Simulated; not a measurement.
# Au2CeC2, PBE +U with spin-orbit coupling: a self-consistent calculation at fixed positions

Program: an electronic-structure code (development build), plane waves with its own PAW datasets. The cell is a known structure type with other elements put in, at an estimated volume. It was generated, and needn't be a real material.

## Input

Lengths are in Å, energies in eV and positions fractional. Keys for the starting density, mixing and convergence are left out.

```yaml
crystal:
  lattice:
    - [0.0, 4.061572, 0.0]
    - [4.061572, 0.0, 0.0]
    - [2.030786, 2.030786, -4.712167]
  atoms:
    - { symbol: Au, position: [0.75, 0.25, 0.5] }
    - { symbol: Au, position: [0.25, 0.75, 0.5] }
    - { symbol: Ce, position: [0.0, 0.0, 0.0] }
    - { symbol: C, position: [0.363, 0.363, 0.274] }
    - { symbol: C, position: [0.637, 0.637, 0.726] }
kpoints:
  mp_grid: { grid: [5, 5, 4], shift: [0.5, 0.5, 0.5] }
magnetization:
  noncollinear: true
  spin_orbit: true
scf:
  occupations: { method: fermi_dirac, width: 0.1184 }
hamiltonian:
  pseudopotentials: { kind: paw_fr }
  xc: pbe
  hubbard:
    projectors: all-electron-ortho-atomic
    sites: [{ species: Ce, l: f, u_eff: 4.65 }]
basis:
  ecutwfc: 420
```

## Result

- Free energy: -33449.9967 eV per cell, -6689.9993 eV per atom (its zero depends on the PAW datasets)
- Energy extrapolated to zero smearing: -33449.8941 eV per cell
- Valence electrons: 58
- k-points at the start of the run: 30
- Spin: spinor wavefunctions, with every site's spin moment under 0.01 μB

Electrons near each atom are the smooth valence density's integral over a sphere (radii in Å: Au 1.40, Ce 1.40, C 1.06). The spheres may overlap, only waves up to 11 Å⁻¹ are summed, and the values aren't ionic charges.

| Atom | Electrons |
|---|---|
| Au 1 | 18.14 |
| Au 2 | 18.14 |
| Ce 3 | 9.29 |
| C 4 | 3.45 |
| C 5 | 3.45 |

Eigenvalues of the Hubbard occupation matrices (spin and orbital together):

- Ce 3 4f: 0.00 0.00 0.01 0.01 0.01 0.01 0.01 0.01 0.02 0.02 0.02 0.02 0.46 0.46

Long-wave Fourier components of the smooth valence density, as its integral over the cell times exp(-iG·r), in electrons:

| h k l | d, Å | Re | Im |
|---|---|---|---|
| 0 0 1 | 4.712 | -23.9 | 0.00 |
| 0 1 0 | 3.730 | 2.51 | 0.00 |
| 0 1 1 | 3.730 | 2.51 | 0.00 |
| 1 0 0 | 3.730 | 2.51 | 0.00 |
| 1 0 1 | 3.730 | 2.51 | 0.00 |
| 1 1 1 | 2.872 | -13.9 | 0.00 |
| 1 -1 0 | 2.872 | -13.9 | 0.00 |
| 0 1 2 | 2.485 | 5.96 | 0.00 |
| 0 1 -1 | 2.485 | 5.96 | 0.00 |
| 1 0 2 | 2.485 | 5.96 | 0.00 |
| 1 0 -1 | 2.485 | 5.96 | 0.00 |
| 1 1 0 | 2.452 | 21.4 | 0.00 |
| 1 1 2 | 2.452 | 21.4 | 0.00 |
| 1 -1 1 | 2.452 | 21.4 | 0.00 |

A later search on this cell and these settings reached a state 218 meV per atom lower, so the state above isn't the ground state. An open f shell has many self-consistent states, and a run often ends in a higher one.
